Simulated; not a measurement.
# Ni2F4, r2SCAN: a self-consistent calculation at fixed positions

Program: an electronic-structure code (development build), plane waves with its own PAW datasets. The cell is a known structure type with other elements put in, at an estimated volume. It was generated, and needn't be a real material.

## Input

Lengths are in Å, energies in eV and positions fractional. Keys for the starting density, mixing and convergence are left out.

```yaml
crystal:
  lattice:
    - [4.62464217, 0.0, 0.0]
    - [0.0, 4.62464217, 0.0]
    - [0.0, 0.0, 3.04001628]
  atoms:
    - { symbol: Ni, position: [0.0, 0.0, 0.0], spin: -4.51 }
    - { symbol: Ni, position: [0.5, 0.5, 0.5], spin: -2.4 }
    - { symbol: F, position: [0.304, 0.304, 0.0] }
    - { symbol: F, position: [0.696, 0.696, 0.0] }
    - { symbol: F, position: [0.804, 0.196, 0.5] }
    - { symbol: F, position: [0.196, 0.804, 0.5] }
kpoints:
  mp_grid: { grid: [4, 4, 6], shift: [0.5, 0.5, 0.0] }
magnetization:
  spin_polarized: true
scf:
  occupations: { method: fermi_dirac }
hamiltonian:
  pseudopotentials: { kind: paw }
  xc: r2scan
basis:
  ecutwfc: 500
```

## Result

- Free energy: -14931.5271 eV per cell, -2488.5878 eV per atom (its zero depends on the PAW datasets)
- Valence electrons: 64
- Spin: collinear
- Total spin moment of the cell: about 0.0 μB

Electrons near each atom are the smooth valence density's integral over a sphere (radii in Å: Ni 1.38, F 0.96). The spheres may overlap, only waves up to 11 Å⁻¹ are summed, and the values aren't ionic charges. The spin moments are the program's own, from other spheres that don't overlap.

| Atom | Electrons | Spin moment, μB |
|---|---|---|
| Ni 1 | 17.67 | -1.70 |
| Ni 2 | 17.67 | 1.70 |
| F 3 | 6.77 | 0.04 |
| F 4 | 6.77 | 0.04 |
| F 5 | 6.77 | -0.04 |
| F 6 | 6.77 | -0.04 |

Long-wave Fourier components of the smooth valence density, as its integral over the cell times exp(-iG·r), in electrons:

| h k l | d, Å | Re | Im |
|---|---|---|---|
| 1 1 0 | 3.270 | 30.3 | 0.00 |
| 1 -1 0 | 3.270 | 30.3 | 0.00 |
| 0 1 1 | 2.540 | 18.1 | 0.00 |
| 0 1 -1 | 2.540 | 18.1 | 0.00 |
| 1 0 1 | 2.540 | 18.1 | 0.00 |
| 1 0 -1 | 2.540 | 18.1 | 0.00 |
| 0 2 0 | 2.312 | 9.08 | 0.00 |
| 2 0 0 | 2.312 | 9.08 | 0.00 |
| 1 1 1 | 2.227 | -15.8 | 0.00 |
| 1 1 -1 | 2.227 | -15.8 | 0.00 |
| 1 -1 1 | 2.227 | 15.8 | 0.00 |
| 1 -1 -1 | 2.227 | 15.8 | 0.00 |
| 1 2 0 | 2.068 | 9.83 | 0.00 |
| 1 -2 0 | 2.068 | -9.83 | 0.00 |

This state isn't known to be the ground state.
